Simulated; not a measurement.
# Zn6Ti2, r2SCAN +U: a self-consistent calculation at fixed positions

Program: an electronic-structure code (development build), plane waves with its own PAW datasets. The cell is a slab in vacuum. It was generated, and needn't be a real material.

## Input

Lengths are in Å, energies in eV and positions fractional. Keys for the starting density, mixing and convergence are left out.

```yaml
crystal:
  lattice:
    - [3.864836, 0.0, 0.0]
    - [-0.00688, -3.876935, 0.0]
    - [0.0, 0.0, 20.572373]
  atoms:
    - { symbol: Zn, position: [0.516077, 0.472063, 0.143944] }
    - { symbol: Zn, position: [0.518138, 0.520693, 0.331693] }
    - { symbol: Zn, position: [0.503204, 0.99489, 0.048671] }
    - { symbol: Zn, position: [0.533776, 0.013081, 0.233832] }
    - { symbol: Zn, position: [0.977317, 0.525838, 0.045826] }
    - { symbol: Zn, position: [0.994323, 0.460485, 0.235625] }
    - { symbol: Ti, position: [0.99913, 0.992869, 0.144073], spin: 1.0 }
    - { symbol: Ti, position: [0.010122, 0.987082, 0.326911], spin: 1.0 }
kpoints:
  mp_grid: { grid: [5, 5, 1], shift: [0.5, 0.0, 0.0] }
magnetization:
  spin_polarized: true
scf:
  occupations: { method: fermi_dirac }
hamiltonian:
  pseudopotentials: { kind: paw }
  xc: r2scan
  hubbard:
    sites: [{ species: Ti, l: d, u_eff: 1.33 }]
    projectors: all-electron-ortho-atomic
basis:
  ecutwfc: 500
```

## Result

- Free energy: -24958.7350 eV per cell, -3119.8419 eV per atom (its zero depends on the PAW datasets)
- Energy extrapolated to zero smearing: -24958.6554 eV per cell
- Valence electrons: 96
- k-points at the start of the run: 13
- Spin: collinear
- Total spin moment of the cell: about 3.8 μB

Electrons near each atom are the smooth valence density's integral over a sphere (radii in Å: Zn 1.40, Ti 1.40). The spheres may overlap, only waves up to 11 Å⁻¹ are summed, and the values aren't ionic charges. The spin moments are the program's own, from other spheres that don't overlap.

| Atom | Electrons | Spin moment, μB |
|---|---|---|
| Zn 1 | 11.53 | 0.02 |
| Zn 2 | 11.31 | 0.08 |
| Zn 3 | 11.22 | 0.01 |
| Zn 4 | 11.59 | 0.02 |
| Zn 5 | 11.19 | 0.00 |
| Zn 6 | 11.57 | 0.03 |
| Ti 7 | 10.93 | 1.06 |
| Ti 8 | 10.76 | 1.49 |

Long-wave Fourier components of the smooth valence density, as its integral over the cell times exp(-iG·r), in electrons:

| h k l | d, Å | Re | Im |
|---|---|---|---|
| 0 0 1 | 20.572 | 28.3 | -70.1 |
| 0 0 2 | 10.286 | -21.5 | -20.4 |
| 0 0 3 | 6.857 | 9.45 | -3.29 |
| 0 0 4 | 5.143 | 0.79 | -20.7 |
| 0 0 5 | 4.114 | -4.27 | -3.44 |
| 0 1 0 | 3.877 | -1.24 | -0.61 |
| 1 0 0 | 3.865 | -1.60 | 5.47 |
| 0 1 1 | 3.810 | -1.39 | 0.54 |
| 0 1 -1 | 3.810 | 2.37 | -1.04 |
| 1 0 1 | 3.798 | 4.14 | 3.32 |
| 1 0 -1 | 3.798 | -3.91 | 0.77 |
| 0 1 2 | 3.628 | -2.53 | 2.84 |
| 0 1 -2 | 3.628 | 2.27 | 4.75 |
| 1 0 2 | 3.618 | 1.82 | -1.26 |

This state isn't known to be the ground state.
